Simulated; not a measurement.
# NiO3Ca2, a composed functional: a self-consistent calculation at fixed positions

Program: an electronic-structure code (development build), plane waves with its own PAW datasets. The cell is a known structure type with other elements put in, at an estimated volume. It was generated, and needn't be a real material.

## Input

Lengths are in Å, energies in eV and positions fractional. Keys for the starting density, mixing and convergence are left out.

```yaml
crystal:
  lattice:
    - [2.44433, 2.304919, 0.0]
    - [2.44433, -2.304919, 0.0]
    - [1.552763, 0.0, -10.855953]
  atoms:
    - { symbol: Ni, position: [0.702, 0.702, 0.495], spin: 2.0 }
    - { symbol: O, position: [0.183, 0.183, 0.503], spin: 0.0 }
    - { symbol: O, position: [0.837, 0.837, 0.323], spin: 0.0 }
    - { symbol: Ca, position: [0.312, 0.312, 0.273], spin: 0.0 }
    - { symbol: Ca, position: [0.182, 0.182, 0.719], spin: 0.0 }
    - { symbol: O, position: [0.718, 0.718, 0.662], spin: 0.0 }
kpoints:
  mp_grid: { grid: [5, 5, 2], shift: [0, 0, 0] }
magnetization:
  spin_polarized: true
scf:
  occupations: { method: gaussian, width: 0.1007 }
hamiltonian:
  pseudopotentials: { kind: paw }
  xc:
    exchange: pbe
    correlation: pbe
    exx: { coeff: 0.2, omega: 0.287 }
basis:
  ecutwfc: 420
```

## Result

- Free energy: -11177.8760 eV per cell, -1862.9793 eV per atom (its zero depends on the PAW datasets)
- Energy extrapolated to zero smearing: -11177.8703 eV per cell
- Valence electrons: 56
- k-points at the start of the run: 18
- Spin: collinear
- Total spin moment of the cell: about 1.8 μB

Electrons near each atom are the smooth valence density's integral over a sphere (radii in Å: Ni 1.38, O 0.95, Ca 1.40). The spheres may overlap, only waves up to 11 Å⁻¹ are summed, and the values aren't ionic charges. The spin moments are the program's own, from other spheres that don't overlap.

| Atom | Electrons | Spin moment, μB |
|---|---|---|
| Ni 1 | 17.54 | 1.48 |
| O 2 | 5.55 | 0.08 |
| O 3 | 5.69 | 0.00 |
| Ca 4 | 8.50 | 0.00 |
| Ca 5 | 8.50 | 0.00 |
| O 6 | 5.69 | -0.01 |

Long-wave Fourier components of the smooth valence density, as its integral over the cell times exp(-iG·r), in electrons:

| h k l | d, Å | Re | Im |
|---|---|---|---|
| 0 0 1 | 10.856 | -32.5 | -0.79 |
| 0 0 2 | 5.428 | 0.77 | -0.53 |
| 0 0 3 | 3.619 | -2.78 | 0.85 |
| 0 1 0 | 3.338 | -0.41 | 6.79 |
| 1 0 0 | 3.338 | -0.41 | 6.79 |
| 0 1 1 | 3.282 | 1.47 | -9.55 |
| 1 0 1 | 3.282 | 1.47 | -9.55 |
| 0 1 -1 | 3.106 | 1.37 | -12.7 |
| 1 0 -1 | 3.106 | 1.37 | -12.7 |
| 0 1 2 | 2.976 | -3.77 | 14.7 |
| 1 0 2 | 2.976 | -3.77 | 14.7 |
| 0 1 -2 | 2.727 | -2.66 | 12.4 |
| 1 0 -2 | 2.727 | -2.66 | 12.4 |
| 0 0 4 | 2.714 | 21.5 | 1.45 |

This state isn't known to be the ground state.
